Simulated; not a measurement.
# K2Co2Hf2Mg6, r2SCAN: a self-consistent calculation at fixed positions

Program: an electronic-structure code (development build), plane waves with its own PAW datasets. The cell is a known structure type with other elements put in, at an estimated volume. It was generated, and needn't be a real material.

## Input

Lengths are in Å, energies in eV and positions fractional. Keys for the starting density, mixing and convergence are left out.

```yaml
crystal:
  lattice:
    - [3.567536, 0.0, 0.0]
    - [1.783768, -6.723802, 0.0]
    - [0.0, 0.0, -9.3733]
  atoms:
    - { symbol: K, position: [0.7447, 0.5106, 0.75] }
    - { symbol: K, position: [0.2553, 0.4894, 0.25] }
    - { symbol: Co, position: [0.4613, 0.0774, 0.75] }
    - { symbol: Co, position: [0.5387, 0.9226, 0.25] }
    - { symbol: Hf, position: [0.0, 0.0, 0.0] }
    - { symbol: Hf, position: [0.0, 0.0, 0.5] }
    - { symbol: Mg, position: [0.063, 0.874, 0.75] }
    - { symbol: Mg, position: [0.937, 0.126, 0.25] }
    - { symbol: Mg, position: [0.378, 0.244, 0.9515] }
    - { symbol: Mg, position: [0.622, 0.756, 0.4515] }
    - { symbol: Mg, position: [0.622, 0.756, 0.0485] }
    - { symbol: Mg, position: [0.378, 0.244, 0.5485] }
kpoints:
  mp_grid: { grid: [5, 3, 2], shift: [0.0, 0.5, 0.0] }
magnetization:
  spin_polarized: false
scf:
  occupations: { method: gaussian, width: 0.0611 }
  lower_state_search: "off"
hamiltonian:
  pseudopotentials: { kind: paw }
  xc: r2scan
basis:
  ecutwfc: 500
```

## Result

- Free energy: -56355.6641 eV per cell, -4696.3053 eV per atom (its zero depends on the PAW datasets)
- Energy extrapolated to zero smearing: -56355.6597 eV per cell
- Valence electrons: 164
- k-points at the start of the run: 16
- Spin: not polarised

Electrons near each atom are the smooth valence density's integral over a sphere (radii in Å: K 1.40, Co 1.39, Hf 1.40, Mg 1.40). The spheres may overlap, only waves up to 11 Å⁻¹ are summed, and the values aren't ionic charges.

| Atom | Electrons |
|---|---|
| K 1 | 7.97 |
| K 2 | 7.97 |
| Co 3 | 16.99 |
| Co 4 | 16.99 |
| Hf 5 | 24.37 |
| Hf 6 | 24.37 |
| Mg 7 | 9.64 |
| Mg 8 | 9.64 |
| Mg 9 | 9.50 |
| Mg 10 | 9.50 |
| Mg 11 | 9.50 |
| Mg 12 | 9.50 |

Long-wave Fourier components of the smooth valence density, as its integral over the cell times exp(-iG·r), in electrons:

| h k l | d, Å | Re | Im |
|---|---|---|---|
| 0 1 0 | 6.724 | 74.7 | 0.00 |
| 0 1 1 | 5.463 | 11.7 | 0.00 |
| 0 1 -1 | 5.463 | -11.7 | 0.00 |
| 0 0 2 | 4.687 | 10.6 | 0.00 |
| 0 1 2 | 3.845 | 17.0 | 0.00 |
| 0 1 -2 | 3.845 | 17.0 | 0.00 |
| 1 0 0 | 3.448 | 3.35 | 0.00 |
| 1 1 0 | 3.448 | 3.35 | 0.00 |
| 0 2 0 | 3.362 | 33.2 | 0.00 |
| 1 0 1 | 3.236 | 7.26 | 0.00 |
| 1 0 -1 | 3.236 | -7.26 | 0.00 |
| 1 1 1 | 3.236 | -7.26 | 0.00 |
| 1 1 -1 | 3.236 | 7.26 | 0.00 |
| 0 2 1 | 3.164 | 9.06 | 0.00 |

This state isn't known to be the ground state.
